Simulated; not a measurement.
# Sb4As2S4, LDA: a self-consistent calculation at fixed positions

Program: an electronic-structure code (development build), plane waves with its own PAW datasets. The cell is a known structure type with other elements put in, at an estimated volume, with no exact symmetry. It was generated, and needn't be a real material.

## Input

Lengths are in Å, energies in eV and positions fractional. Keys for the starting density, mixing and convergence are left out.

```yaml
crystal:
  lattice:
    - [-0.05023701, 3.97059065, 0.09380927]
    - [5.45513266, -2.05350122, 0.02238043]
    - [-0.21837733, 1.71821642, -10.82381546]
  atoms:
    - { symbol: Sb, position: [0.836874, 0.740842, 0.813154] }
    - { symbol: Sb, position: [0.078959, 0.25018, 0.168729] }
    - { symbol: Sb, position: [0.819583, 0.213106, 0.575764] }
    - { symbol: Sb, position: [0.233168, 0.691764, 0.382979] }
    - { symbol: As, position: [0.295519, 0.747953, 0.986956] }
    - { symbol: As, position: [0.544314, 0.221742, 0.022797] }
    - { symbol: S, position: [0.218189, 0.203895, 0.792571] }
    - { symbol: S, position: [0.886058, 0.844728, 0.257978] }
    - { symbol: S, position: [0.600926, 0.801477, 0.610183] }
    - { symbol: S, position: [0.454088, 0.305488, 0.413924] }
kpoints:
  mp_grid: { grid: [5, 4, 2], shift: [0.0, 0.0, 0.5] }
magnetization:
  spin_polarized: false
scf:
  occupations: { method: fermi_dirac, width: 0.1168 }
  lower_state_search: "off"
hamiltonian:
  pseudopotentials: { kind: paw }
  xc: lda
total_charge: 2
basis:
  ecutwfc: 420
```

## Result

- Free energy: -38385.0822 eV per cell, -3838.5082 eV per atom (its zero depends on the PAW datasets)
- Energy extrapolated to zero smearing: -38384.9684 eV per cell
- Valence electrons: 112
- k-points at the start of the run: 20
- Spin: not polarised

Electrons near each atom are the smooth valence density's integral over a sphere (radii in Å: Sb 1.40, As 1.40, S 1.32). The spheres may overlap, only waves up to 11 Å⁻¹ are summed, and the values aren't ionic charges.

| Atom | Electrons |
|---|---|
| Sb 1 | 12.90 |
| Sb 2 | 13.13 |
| Sb 3 | 12.95 |
| Sb 4 | 12.82 |
| As 5 | 13.74 |
| As 6 | 13.99 |
| S 7 | 5.00 |
| S 8 | 5.26 |
| S 9 | 5.26 |
| S 10 | 5.11 |

Long-wave Fourier components of the smooth valence density, as its integral over the cell times exp(-iG·r), in electrons:

| h k l | d, Å | Re | Im |
|---|---|---|---|
| 0 0 1 | 10.858 | 10.0 | -2.64 |
| 0 0 2 | 5.429 | 12.9 | 1.28 |
| 0 1 0 | 5.426 | 3.60 | -0.93 |
| 0 1 -1 | 4.916 | 11.4 | -3.45 |
| 0 1 1 | 4.794 | -5.52 | 3.67 |
| 0 1 -2 | 3.900 | 31.7 | 1.00 |
| 0 1 2 | 3.779 | -31.3 | -15.1 |
| 1 -1 0 | 3.724 | -10.5 | 4.67 |
| 1 -1 1 | 3.680 | 8.72 | -6.48 |
| 1 0 0 | 3.676 | 2.94 | -4.72 |
| 0 0 3 | 3.619 | 5.86 | -2.80 |
| 1 0 1 | 3.608 | -25.1 | -11.3 |
| 1 -1 -1 | 3.384 | -3.73 | -17.1 |
| 1 0 -1 | 3.368 | 10.3 | -6.41 |

This state isn't known to be the ground state.
